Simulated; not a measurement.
# Ag2Gd2, PBE: a self-consistent calculation at fixed positions

Program: an electronic-structure code (development build), plane waves with its own PAW datasets. The cell matches entry 1509359 of the Crystallography Open Database, at 1.034 times its volume per atom.

## Input

Lengths are in Å, energies in eV and positions fractional. Keys for the starting density, mixing and convergence are left out.

```yaml
crystal:
  lattice:
    - [3.69432161, 0.0, 0.0]
    - [0.0, 3.69432161, 0.0]
    - [0.0, 0.0, 7.38864323]
  atoms:
    - { symbol: Ag, position: [0.0, 0.0, 0.0] }
    - { symbol: Ag, position: [0.0, 0.0, 0.5] }
    - { symbol: Gd, position: [0.5, 0.5, 0.25] }
    - { symbol: Gd, position: [0.5, 0.5, 0.75] }
kpoints:
  mp_grid: { grid: [5, 5, 3], shift: [0.5, 0.5, 0.5] }
magnetization:
  spin_polarized: true
scf:
  occupations: { method: fermi_dirac }
hamiltonian:
  pseudopotentials: { kind: paw }
  xc: pbe
basis:
  ecutwfc: 420
```

## Result

- Free energy: -33846.8550 eV per cell, -8461.7137 eV per atom (its zero depends on the PAW datasets)
- Energy extrapolated to zero smearing: -33846.7547 eV per cell
- Valence electrons: 74
- k-points at the start of the run: 12
- Spin: collinear
- Total spin moment of the cell: about 14.6 μB

Electrons near each atom are the smooth valence density's integral over a sphere (radii in Å: Ag 1.40, Gd 1.40). The spheres may overlap, only waves up to 11 Å⁻¹ are summed, and the values aren't ionic charges. The spin moments are the program's own, from other spheres that don't overlap.

| Atom | Electrons | Spin moment, μB |
|---|---|---|
| Ag 1 | 18.09 | 0.04 |
| Ag 2 | 18.09 | 0.04 |
| Gd 3 | 15.67 | 7.02 |
| Gd 4 | 15.67 | 7.02 |

Long-wave Fourier components of the smooth valence density, as its integral over the cell times exp(-iG·r), in electrons:

| h k l | d, Å | Re | Im |
|---|---|---|---|
| 0 0 2 | 3.694 | 4.54 | 0.00 |
| 0 1 0 | 3.694 | 4.54 | 0.00 |
| 1 0 0 | 3.694 | 4.54 | 0.00 |
| 0 1 2 | 2.612 | 40.7 | 0.00 |
| 0 1 -2 | 2.612 | 40.7 | 0.00 |
| 1 0 2 | 2.612 | 40.7 | 0.00 |
| 1 0 -2 | 2.612 | 40.7 | 0.00 |
| 1 1 0 | 2.612 | 40.7 | 0.00 |
| 1 -1 0 | 2.612 | 40.7 | 0.00 |
| 1 1 2 | 2.133 | 3.47 | 0.00 |
| 1 1 -2 | 2.133 | 3.47 | 0.00 |
| 1 -1 2 | 2.133 | 3.47 | 0.00 |
| 1 -1 -2 | 2.133 | 3.47 | 0.00 |
| 0 0 4 | 1.847 | 26.2 | 0.00 |

This state isn't known to be the ground state.
